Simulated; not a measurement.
# As8Zn8, PBE: a self-consistent calculation at fixed positions

Program: an electronic-structure code (development build), plane waves with its own PAW datasets. The cell is strained, with displaced atoms. It was generated, and needn't be a real material.

## Input

Lengths are in Å, energies in eV and positions fractional. Keys for the starting density, mixing and convergence are left out.

```yaml
crystal:
  lattice:
    - [5.641856, -0.038152, 0.037516]
    - [-0.048928, 7.391415, -0.054117]
    - [0.049975, -0.056213, 7.58789]
  atoms:
    - { symbol: As, position: [0.104405, 0.098948, 0.100518] }
    - { symbol: As, position: [0.368972, 0.913773, 0.590224] }
    - { symbol: As, position: [0.626105, 0.467755, 0.902525] }
    - { symbol: As, position: [0.80614, 0.57348, 0.379737] }
    - { symbol: As, position: [0.845632, 0.947479, 0.88769] }
    - { symbol: As, position: [0.657551, 0.101321, 0.420533] }
    - { symbol: As, position: [0.366956, 0.583959, 0.153771] }
    - { symbol: As, position: [0.092724, 0.414365, 0.637558] }
    - { symbol: Zn, position: [0.506447, 0.647565, 0.618297] }
    - { symbol: Zn, position: [0.913448, 0.405251, 0.092822] }
    - { symbol: Zn, position: [0.047211, 0.894251, 0.370968] }
    - { symbol: Zn, position: [0.434515, 0.133249, 0.872429] }
    - { symbol: Zn, position: [0.441915, 0.385603, 0.370202] }
    - { symbol: Zn, position: [0.00849, 0.629101, 0.867856] }
    - { symbol: Zn, position: [0.948736, 0.104772, 0.635287] }
    - { symbol: Zn, position: [0.527589, 0.900473, 0.118637] }
kpoints:
  mp_grid: { grid: [3, 3, 3], shift: [0.5, 0.0, 0.0] }
magnetization:
  spin_polarized: false
scf:
  occupations: { method: gaussian, width: 0.1698 }
  lower_state_search: "off"
hamiltonian:
  pseudopotentials: { kind: paw }
  xc: pbe
basis:
  ecutwfc: 420
```

## Result

- Free energy: -65400.4825 eV per cell, -4087.5302 eV per atom (its zero depends on the PAW datasets)
- Energy extrapolated to zero smearing: -65400.4765 eV per cell
- Valence electrons: 216
- k-points at the start of the run: 14
- Spin: not polarised

Electrons near each atom are the smooth valence density's integral over a sphere (radii in Å: As 1.40, Zn 1.40). The spheres may overlap, only waves up to 11 Å⁻¹ are summed, and the values aren't ionic charges.

| Atom | Electrons |
|---|---|
| As 1 | 14.11 |
| As 2 | 14.31 |
| As 3 | 14.22 |
| As 4 | 14.02 |
| As 5 | 14.24 |
| As 6 | 14.13 |
| As 7 | 14.10 |
| As 8 | 14.00 |
| Zn 9 | 11.49 |
| Zn 10 | 11.46 |
| Zn 11 | 11.22 |
| Zn 12 | 11.15 |
| Zn 13 | 11.45 |
| Zn 14 | 11.36 |
| Zn 15 | 11.55 |
| Zn 16 | 11.16 |

Long-wave Fourier components of the smooth valence density, as its integral over the cell times exp(-iG·r), in electrons:

| h k l | d, Å | Re | Im |
|---|---|---|---|
| 0 0 1 | 7.587 | -0.13 | 1.48 |
| 0 1 0 | 7.390 | -0.41 | 0.28 |
| 1 0 0 | 5.641 | -1.60 | 8.32 |
| 0 1 -1 | 5.333 | -5.03 | -7.01 |
| 0 1 1 | 5.256 | -2.68 | 2.13 |
| 1 0 1 | 4.556 | 5.06 | 9.98 |
| 1 -1 0 | 4.513 | 3.59 | 4.04 |
| 1 0 -1 | 4.499 | 6.61 | -4.47 |
| 1 1 0 | 4.456 | 6.02 | -11.5 |
| 1 -1 1 | 3.912 | 2.26 | -8.61 |
| 1 -1 -1 | 3.846 | 11.7 | 0.48 |
| 1 1 1 | 3.845 | -5.38 | -11.9 |
| 1 1 -1 | 3.840 | -3.65 | 8.34 |
| 0 0 2 | 3.793 | 17.0 | 0.65 |

This state isn't known to be the ground state.
